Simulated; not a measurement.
# Mo6Ge2, r2SCAN: a self-consistent calculation at fixed positions

Program: an electronic-structure code (development build), plane waves with its own PAW datasets. The cell is a known structure type with other elements put in, at an estimated volume. It was generated, and needn't be a real material.

## Input

Lengths are in Å, energies in eV and positions fractional. Keys for the starting density, mixing and convergence are left out.

```yaml
crystal:
  lattice:
    - [4.949294, 0.0, 0.0]
    - [0.0, 4.949294, 0.0]
    - [0.0, 0.0, 4.949294]
  atoms:
    - { symbol: Mo, position: [0.25, 0.0, 0.5] }
    - { symbol: Mo, position: [0.5, 0.75, 0.0] }
    - { symbol: Mo, position: [0.75, 0.0, 0.5] }
    - { symbol: Mo, position: [0.5, 0.25, 0.0] }
    - { symbol: Mo, position: [0.0, 0.5, 0.75] }
    - { symbol: Mo, position: [0.0, 0.5, 0.25] }
    - { symbol: Ge, position: [0.0, 0.0, 0.0] }
    - { symbol: Ge, position: [0.5, 0.5, 0.5] }
kpoints:
  mp_grid: { grid: [4, 4, 4], shift: [0.0, 0.0, 0.0] }
magnetization:
  spin_polarized: false
scf:
  occupations: { method: methfessel_paxton, width: 0.0658 }
  lower_state_search: "off"
hamiltonian:
  pseudopotentials: { kind: paw }
  xc: r2scan
basis:
  ecutwfc: 500
```

## Result

- Free energy: -38412.5267 eV per cell, -4801.5658 eV per atom (its zero depends on the PAW datasets)
- Energy extrapolated to zero smearing: -38412.5270 eV per cell
- Valence electrons: 112
- k-points at the start of the run: 10
- Spin: not polarised

Electrons near each atom are the smooth valence density's integral over a sphere (radii in Å: Mo 1.40, Ge 1.40). The spheres may overlap, only waves up to 11 Å⁻¹ are summed, and the values aren't ionic charges.

| Atom | Electrons |
|---|---|
| Mo 1 | 12.89 |
| Mo 2 | 12.89 |
| Mo 3 | 12.89 |
| Mo 4 | 12.89 |
| Mo 5 | 12.89 |
| Mo 6 | 12.89 |
| Ge 7 | 13.46 |
| Ge 8 | 13.46 |

Long-wave Fourier components of the smooth valence density, as its integral over the cell times exp(-iG·r), in electrons:

| h k l | d, Å | Re | Im |
|---|---|---|---|
| 0 1 1 | 3.500 | 3.10 | 0.00 |
| 0 1 -1 | 3.500 | 3.10 | 0.00 |
| 1 0 1 | 3.500 | 3.10 | 0.00 |
| 1 0 -1 | 3.500 | 3.10 | 0.00 |
| 1 1 0 | 3.500 | 3.10 | 0.00 |
| 1 -1 0 | 3.500 | 3.10 | 0.00 |
| 0 0 2 | 2.475 | 29.5 | 0.00 |
| 0 2 0 | 2.475 | 29.5 | 0.00 |
| 2 0 0 | 2.475 | 29.5 | 0.00 |
| 0 1 2 | 2.213 | 20.5 | 0.00 |
| 0 1 -2 | 2.213 | 20.5 | 0.00 |
| 0 2 1 | 2.213 | -20.5 | 0.00 |
| 0 2 -1 | 2.213 | -20.5 | 0.00 |
| 1 0 2 | 2.213 | -20.5 | 0.00 |

This state isn't known to be the ground state.
